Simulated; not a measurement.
# Al3Au4, r2SCAN: a self-consistent calculation at fixed positions

Program: an electronic-structure code (development build), plane waves with its own PAW datasets. The cell is a crystal's, with a point defect. It was generated, and needn't be a real material.

## Input

Lengths are in Å, energies in eV and positions fractional. Keys for the starting density, mixing and convergence are left out.

```yaml
crystal:
  lattice:
    - [6.042169, 0.080141, -0.020348]
    - [0.041682, 3.292718, 0.062375]
    - [-0.3472, 0.114015, 6.330581]
  atoms:
    - { symbol: Al, position: [0.639024, 0.763461, 0.069445] }
    - { symbol: Au, position: [0.505967, 0.251822, 0.323709] }
    - { symbol: Au, position: [0.51674, 0.776011, 0.680468] }
    - { symbol: Au, position: [0.055009, 0.206094, 0.207222] }
    - { symbol: Au, position: [0.941249, 0.831403, 0.756404] }
    - { symbol: Al, position: [0.826058, 0.302984, 0.512748] }
    - { symbol: Al, position: [0.162431, 0.832159, 0.455614] }
kpoints:
  mp_grid: { grid: [3, 6, 3], shift: [0.5, 0.0, 0.0] }
magnetization:
  spin_polarized: false
scf:
  occupations: { method: fermi_dirac, width: 0.0444 }
  lower_state_search: "off"
hamiltonian:
  pseudopotentials: { kind: paw }
  xc: r2scan
basis:
  ecutwfc: 500
```

## Result

- Free energy: -54273.8400 eV per cell, -7753.4057 eV per atom (its zero depends on the PAW datasets)
- Energy extrapolated to zero smearing: -54273.8332 eV per cell
- Valence electrons: 85
- k-points at the start of the run: 28
- Spin: not polarised

Electrons near each atom are the smooth valence density's integral over a sphere (radii in Å: Al 1.40, Au 1.40). The spheres may overlap, only waves up to 11 Å⁻¹ are summed, and the values aren't ionic charges.

| Atom | Electrons |
|---|---|
| Al 1 | 2.19 |
| Au 2 | 18.28 |
| Au 3 | 18.09 |
| Au 4 | 18.18 |
| Au 5 | 18.21 |
| Al 6 | 3.15 |
| Al 7 | 3.31 |

Long-wave Fourier components of the smooth valence density, as its integral over the cell times exp(-iG·r), in electrons:

| h k l | d, Å | Re | Im |
|---|---|---|---|
| 0 0 1 | 6.326 | -11.7 | -0.44 |
| 1 0 0 | 6.030 | -1.34 | 4.29 |
| 1 0 -1 | 4.499 | 26.4 | -1.69 |
| 1 0 1 | 4.242 | 3.92 | -0.83 |
| 0 1 0 | 3.290 | 11.8 | -0.71 |
| 0 0 2 | 3.163 | -36.6 | -5.08 |
| 2 0 0 | 3.015 | 40.4 | -3.53 |
| 0 1 1 | 2.965 | -41.0 | 2.55 |
| 1 1 0 | 2.923 | -1.07 | -0.26 |
| 0 1 -1 | 2.875 | 40.3 | -5.94 |
| 1 0 -2 | 2.871 | -4.22 | 3.16 |
| 1 -1 0 | 2.855 | 13.9 | 1.93 |
| 2 0 -1 | 2.786 | 6.40 | -0.26 |
| 1 0 2 | 2.736 | -6.49 | -6.09 |

This state isn't known to be the ground state.
